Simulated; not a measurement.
# Sn4Se4Ga, PBE: a self-consistent calculation at fixed positions

Program: an electronic-structure code (development build), plane waves with its own PAW datasets. The cell is a crystal's, with a point defect. It was generated, and needn't be a real material.

## Input

Lengths are in Å, energies in eV and positions fractional. Keys for the starting density, mixing and convergence are left out.

```yaml
crystal:
  lattice:
    - [4.468706, 0.067996, 4.338247]
    - [2.157852, -5.926852, -0.015801]
    - [4.330203, -0.006319, -4.200001]
  atoms:
    - { symbol: Sn, position: [0.194734, 0.753149, 0.95579] }
    - { symbol: Sn, position: [0.689134, 0.771368, 0.450853] }
    - { symbol: Sn, position: [0.331873, 0.246744, 0.543835] }
    - { symbol: Sn, position: [0.806643, 0.245098, 0.101246] }
    - { symbol: Se, position: [0.294306, 0.272531, 0.038377] }
    - { symbol: Se, position: [0.813133, 0.301477, 0.533496] }
    - { symbol: Se, position: [0.200265, 0.689501, 0.458745] }
    - { symbol: Se, position: [0.67435, 0.705809, 0.951697] }
    - { symbol: Ga, position: [0.045849, 0.553813, 0.211086] }
kpoints:
  mp_grid: { grid: [3, 3, 3], shift: [0.5, 0.5, 0.5] }
magnetization:
  spin_polarized: false
scf:
  occupations: { method: fermi_dirac }
  lower_state_search: "off"
hamiltonian:
  pseudopotentials: { kind: paw }
  xc: pbe
basis:
  ecutwfc: 420
```

## Result

- Free energy: -49753.7739 eV per cell, -5528.1971 eV per atom (its zero depends on the PAW datasets)
- Energy extrapolated to zero smearing: -49753.6919 eV per cell
- Valence electrons: 133
- k-points at the start of the run: 14
- Spin: not polarised

Electrons near each atom are the smooth valence density's integral over a sphere (radii in Å: Sn 1.40, Se 1.40, Ga 1.40). The spheres may overlap, only waves up to 11 Å⁻¹ are summed, and the values aren't ionic charges.

| Atom | Electrons |
|---|---|
| Sn 1 | 12.47 |
| Sn 2 | 12.08 |
| Sn 3 | 12.15 |
| Sn 4 | 12.12 |
| Se 5 | 14.98 |
| Se 6 | 14.96 |
| Se 7 | 15.15 |
| Se 8 | 14.97 |
| Ga 9 | 12.97 |

Long-wave Fourier components of the smooth valence density, as its integral over the cell times exp(-iG·r), in electrons:

| h k l | d, Å | Re | Im |
|---|---|---|---|
| 1 0 0 | 6.054 | 8.50 | -4.13 |
| 0 1 0 | 5.941 | -24.2 | 3.07 |
| 0 0 1 | 5.841 | 0.83 | -15.1 |
| 1 1 0 | 4.843 | -10.1 | 4.96 |
| 0 1 1 | 4.804 | -0.83 | 11.9 |
| 1 0 -1 | 4.267 | 0.65 | 8.52 |
| 1 0 1 | 4.143 | -2.00 | -15.6 |
| 1 1 1 | 4.106 | 2.34 | 2.12 |
| 1 -1 0 | 3.818 | -11.7 | 1.98 |
| 0 1 -1 | 3.728 | 0.63 | -6.14 |
| 1 -1 -1 | 3.494 | 9.18 | -14.4 |
| 1 1 -1 | 3.438 | -15.3 | -7.74 |
| 2 0 0 | 3.027 | -47.1 | -5.31 |
| 2 1 0 | 2.994 | 52.4 | 8.62 |

This state isn't known to be the ground state.
